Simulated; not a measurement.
# As8K2Cl2O12, r2SCAN: a self-consistent calculation at fixed positions

Program: an electronic-structure code (development build), plane waves with its own PAW datasets. The cell is disordered. It was generated, and needn't be a real material.

## Input

Lengths are in Å, energies in eV and positions fractional. Keys for the starting density, mixing and convergence are left out.

```yaml
crystal:
  lattice:
    - [8.453708, -1.023728, -0.520018]
    - [-1.512478, 8.465344, 0.035891]
    - [-0.591076, 0.941633, 6.75063]
  atoms:
    - { symbol: As, position: [0.49183, 0.831993, 0.401791] }
    - { symbol: As, position: [0.947627, 0.429562, 0.217202] }
    - { symbol: As, position: [0.151423, 0.793565, 0.610296] }
    - { symbol: As, position: [0.350825, 0.577723, 0.791843] }
    - { symbol: As, position: [0.655219, 0.179744, 0.337677] }
    - { symbol: As, position: [0.199597, 0.130486, 0.673018] }
    - { symbol: As, position: [0.521425, 0.360609, 0.688181] }
    - { symbol: As, position: [0.243734, 0.359776, 0.142006] }
    - { symbol: K, position: [0.934195, 0.358582, 0.728212] }
    - { symbol: K, position: [0.834219, 0.791585, 0.208153] }
    - { symbol: Cl, position: [0.571136, 0.432199, 0.078894] }
    - { symbol: Cl, position: [0.438962, 0.107557, 0.994516] }
    - { symbol: O, position: [0.720946, 0.103386, 0.027049] }
    - { symbol: O, position: [0.246413, 0.063046, 0.228355] }
    - { symbol: O, position: [0.238181, 0.414198, 0.491712] }
    - { symbol: O, position: [0.968033, 0.903966, 0.796303] }
    - { symbol: O, position: [0.653754, 0.644965, 0.817963] }
    - { symbol: O, position: [0.853003, 0.691158, 0.661492] }
    - { symbol: O, position: [0.584674, 0.071968, 0.742233] }
    - { symbol: O, position: [0.517861, 0.553587, 0.374664] }
    - { symbol: O, position: [0.070005, 0.088681, 0.986942] }
    - { symbol: O, position: [0.742926, 0.951372, 0.657623] }
    - { symbol: O, position: [0.046095, 0.133637, 0.328611] }
    - { symbol: O, position: [0.396718, 0.054027, 0.500427] }
kpoints:
  mp_grid: { grid: [3, 3, 3], shift: [0.5, 0.5, 0.5] }
magnetization:
  spin_polarized: false
scf:
  occupations: { method: fermi_dirac }
  lower_state_search: "off"
hamiltonian:
  pseudopotentials: { kind: paw }
  xc: r2scan
basis:
  ecutwfc: 500
```

## Result

- Free energy: -50939.9550 eV per cell, -2122.4981 eV per atom (its zero depends on the PAW datasets)
- Energy extrapolated to zero smearing: -50939.7146 eV per cell
- Valence electrons: 224
- k-points at the start of the run: 14
- Spin: not polarised

Electrons near each atom are the smooth valence density's integral over a sphere (radii in Å: As 1.40, K 1.40, Cl 1.28, O 0.95). The spheres may overlap, only waves up to 11 Å⁻¹ are summed, and the values aren't ionic charges.

| Atom | Electrons |
|---|---|
| As 1 | 13.31 |
| As 2 | 13.50 |
| As 3 | 13.44 |
| As 4 | 13.53 |
| As 5 | 13.39 |
| As 6 | 13.37 |
| As 7 | 13.38 |
| As 8 | 13.34 |
| K 9 | 7.81 |
| K 10 | 7.79 |
| Cl 11 | 6.12 |
| Cl 12 | 6.08 |
| O 13 | 5.26 |
| O 14 | 5.21 |
| O 15 | 5.32 |
| O 16 | 5.20 |
| O 17 | 5.26 |
| O 18 | 5.24 |
| O 19 | 5.22 |
| O 20 | 5.33 |
| O 21 | 5.26 |
| O 22 | 5.17 |
| O 23 | 5.27 |
| O 24 | 5.33 |

Long-wave Fourier components of the smooth valence density, as its integral over the cell times exp(-iG·r), in electrons:

| h k l | d, Å | Re | Im |
|---|---|---|---|
| 0 1 0 | 8.170 | 3.15 | -26.7 |
| 1 0 0 | 8.095 | -17.1 | -15.4 |
| 1 -1 0 | 6.751 | 13.8 | -0.25 |
| 0 0 1 | 6.707 | -21.2 | 10.9 |
| 1 0 -1 | 5.511 | -0.51 | 12.2 |
| 0 1 1 | 5.500 | -28.9 | -14.0 |
| 1 -1 -1 | 5.310 | -0.09 | -11.3 |
| 1 1 0 | 5.094 | -3.88 | 5.86 |
| 0 1 -1 | 4.917 | 5.10 | -16.1 |
| 1 0 1 | 4.877 | 21.4 | 2.89 |
| 1 -1 1 | 4.348 | 28.5 | 21.9 |
| 1 -2 0 | 4.131 | -5.29 | -20.8 |
| 2 -1 0 | 4.102 | 7.64 | -26.2 |
| 0 2 0 | 4.085 | 4.17 | 1.19 |

This state isn't known to be the ground state.
